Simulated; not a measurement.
# F6Cs2MnK, a composed functional: a self-consistent calculation at fixed positions

Program: an electronic-structure code (development build), plane waves with its own PAW datasets. The cell is a slab in vacuum. It was generated, and needn't be a real material.

## Input

Lengths are in Å, energies in eV and positions fractional. Keys for the starting density, mixing and convergence are left out.

```yaml
crystal:
  lattice:
    - [6.113242, 0.0, 0.0]
    - [0.00611, 6.12191, 0.0]
    - [0.0, 0.0, 16.072261]
  atoms:
    - { symbol: F, position: [0.368377, 0.374992, 0.107926] }
    - { symbol: F, position: [0.889073, 0.882875, 0.055025] }
    - { symbol: F, position: [0.590133, 0.61662, 0.216047] }
    - { symbol: F, position: [0.589255, 0.18545, 0.210458] }
    - { symbol: F, position: [0.184766, 0.205445, 0.222637] }
    - { symbol: F, position: [0.188603, 0.589841, 0.236762] }
    - { symbol: Cs, position: [0.409107, 0.904479, 0.082516] }
    - { symbol: Cs, position: [0.86071, 0.381321, 0.076955] }
    - { symbol: Mn, position: [0.379536, 0.431967, 0.220577] }
    - { symbol: K, position: [0.890886, 0.906184, 0.212436] }
kpoints:
  mp_grid: { grid: [3, 3, 1], shift: [0.5, 0.5, 0.0] }
magnetization:
  spin_polarized: false
scf:
  occupations: { method: fermi_dirac }
  lower_state_search: "off"
hamiltonian:
  pseudopotentials: { kind: paw }
  xc: { exchange: r2scan, correlation: pbesol }
basis:
  ecutwfc: 500
```

## Result

- Free energy: -21720.3384 eV per cell, -2172.0338 eV per atom (its zero depends on the PAW datasets)
- Energy extrapolated to zero smearing: -21720.2930 eV per cell
- Valence electrons: 84
- k-points at the start of the run: 5
- Spin: not polarised

Electrons near each atom are the smooth valence density's integral over a sphere (radii in Å: F 0.96, Cs 1.40, Mn 1.40, K 1.40). The spheres may overlap, only waves up to 11 Å⁻¹ are summed, and the values aren't ionic charges.

| Atom | Electrons |
|---|---|
| F 1 | 6.78 |
| F 2 | 6.72 |
| F 3 | 6.83 |
| F 4 | 6.76 |
| F 5 | 6.79 |
| F 6 | 6.98 |
| Cs 7 | 6.70 |
| Cs 8 | 6.69 |
| Mn 9 | 17.32 |
| K 10 | 7.88 |

Long-wave Fourier components of the smooth valence density, as its integral over the cell times exp(-iG·r), in electrons:

| h k l | d, Å | Re | Im |
|---|---|---|---|
| 0 0 1 | 16.072 | 36.7 | -65.5 |
| 0 0 2 | 8.036 | -30.8 | -42.2 |
| 0 1 0 | 6.122 | -10.9 | -6.95 |
| 1 0 0 | 6.113 | -10.6 | -8.58 |
| 0 1 1 | 5.721 | -7.35 | 11.1 |
| 0 1 -1 | 5.721 | 7.78 | -14.0 |
| 1 0 1 | 5.714 | -12.5 | 12.7 |
| 1 0 -1 | 5.714 | 8.61 | -10.5 |
| 0 0 3 | 5.357 | -23.5 | 14.7 |
| 0 1 2 | 4.870 | 9.30 | 10.7 |
| 0 1 -2 | 4.870 | 19.0 | 3.92 |
| 1 0 2 | 4.865 | 9.37 | 19.3 |
| 1 0 -2 | 4.865 | 13.5 | 5.87 |
| 1 1 0 | 4.328 | 4.20 | 22.8 |

This state isn't known to be the ground state.
